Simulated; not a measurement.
# Fe4Na4O8, r2SCAN: a self-consistent calculation at fixed positions

Program: an electronic-structure code (development build), plane waves with its own PAW datasets. The cell matches entry 1008927 of the Crystallography Open Database, at 0.971 times its volume per atom.

## Input

Lengths are in Å, energies in eV and positions fractional. Keys for the starting density, mixing and convergence are left out.

```yaml
crystal:
  lattice:
    - [5.61589746, 0.0, 0.0]
    - [0.0, 7.06541683, 0.0]
    - [0.0, 0.0, 5.32381535]
  atoms:
    - { symbol: Fe, position: [0.062, 0.13, 0.0] }
    - { symbol: Fe, position: [0.938, 0.87, 0.5] }
    - { symbol: Fe, position: [0.438, 0.63, 0.5] }
    - { symbol: Fe, position: [0.562, 0.37, 0.0] }
    - { symbol: Na, position: [0.416, 0.151, 0.489] }
    - { symbol: Na, position: [0.584, 0.849, 0.989] }
    - { symbol: Na, position: [0.084, 0.651, 0.989] }
    - { symbol: Na, position: [0.916, 0.349, 0.489] }
    - { symbol: O, position: [0.043, 0.084, 0.339] }
    - { symbol: O, position: [0.957, 0.916, 0.839] }
    - { symbol: O, position: [0.457, 0.584, 0.839] }
    - { symbol: O, position: [0.543, 0.416, 0.339] }
    - { symbol: O, position: [0.38, 0.153, 0.927] }
    - { symbol: O, position: [0.62, 0.847, 0.427] }
    - { symbol: O, position: [0.12, 0.653, 0.427] }
    - { symbol: O, position: [0.88, 0.347, 0.927] }
kpoints:
  mp_grid: { grid: [3, 3, 4], shift: [0.5, 0.5, 0.5] }
magnetization:
  spin_polarized: false
scf:
  occupations: { method: fermi_dirac }
  lower_state_search: "off"
hamiltonian:
  pseudopotentials: { kind: paw }
  xc: r2scan
basis:
  ecutwfc: 500
```

## Result

- Free energy: -28445.1551 eV per cell, -1777.8222 eV per atom (its zero depends on the PAW datasets)
- Energy extrapolated to zero smearing: -28444.9600 eV per cell
- Valence electrons: 148
- k-points at the start of the run: 8
- Spin: not polarised

Electrons near each atom are the smooth valence density's integral over a sphere (radii in Å: Fe 1.40, Na 1.40, O 0.95). The spheres may overlap, only waves up to 11 Å⁻¹ are summed, and the values aren't ionic charges.

| Atom | Electrons |
|---|---|
| Fe 1 | 16.70 |
| Fe 2 | 16.70 |
| Fe 3 | 16.70 |
| Fe 4 | 16.70 |
| Na 5 | 8.46 |
| Na 6 | 8.46 |
| Na 7 | 8.46 |
| Na 8 | 8.46 |
| O 9 | 5.72 |
| O 10 | 5.72 |
| O 11 | 5.72 |
| O 12 | 5.72 |
| O 13 | 5.68 |
| O 14 | 5.68 |
| O 15 | 5.68 |
| O 16 | 5.68 |

Long-wave Fourier components of the smooth valence density, as its integral over the cell times exp(-iG·r), in electrons:

| h k l | d, Å | Re | Im |
|---|---|---|---|
| 1 1 0 | 4.396 | 27.3 | 0.00 |
| 1 -1 0 | 4.396 | 27.3 | 0.00 |
| 0 1 1 | 4.252 | -3.10 | -24.0 |
| 0 1 -1 | 4.252 | 3.10 | -24.0 |
| 0 2 0 | 3.533 | -9.16 | 0.00 |
| 1 1 1 | 3.390 | -1.04 | -8.70 |
| 1 1 -1 | 3.390 | 1.04 | -8.70 |
| 1 -1 1 | 3.390 | -1.04 | -8.70 |
| 1 -1 -1 | 3.390 | 1.04 | -8.70 |
| 1 2 0 | 2.990 | -45.7 | 0.00 |
| 1 -2 0 | 2.990 | 45.7 | 0.00 |
| 2 0 0 | 2.808 | 59.7 | 0.00 |
| 0 0 2 | 2.662 | 70.0 | 31.7 |
| 2 1 0 | 2.609 | 5.71 | 0.00 |

This state isn't known to be the ground state.
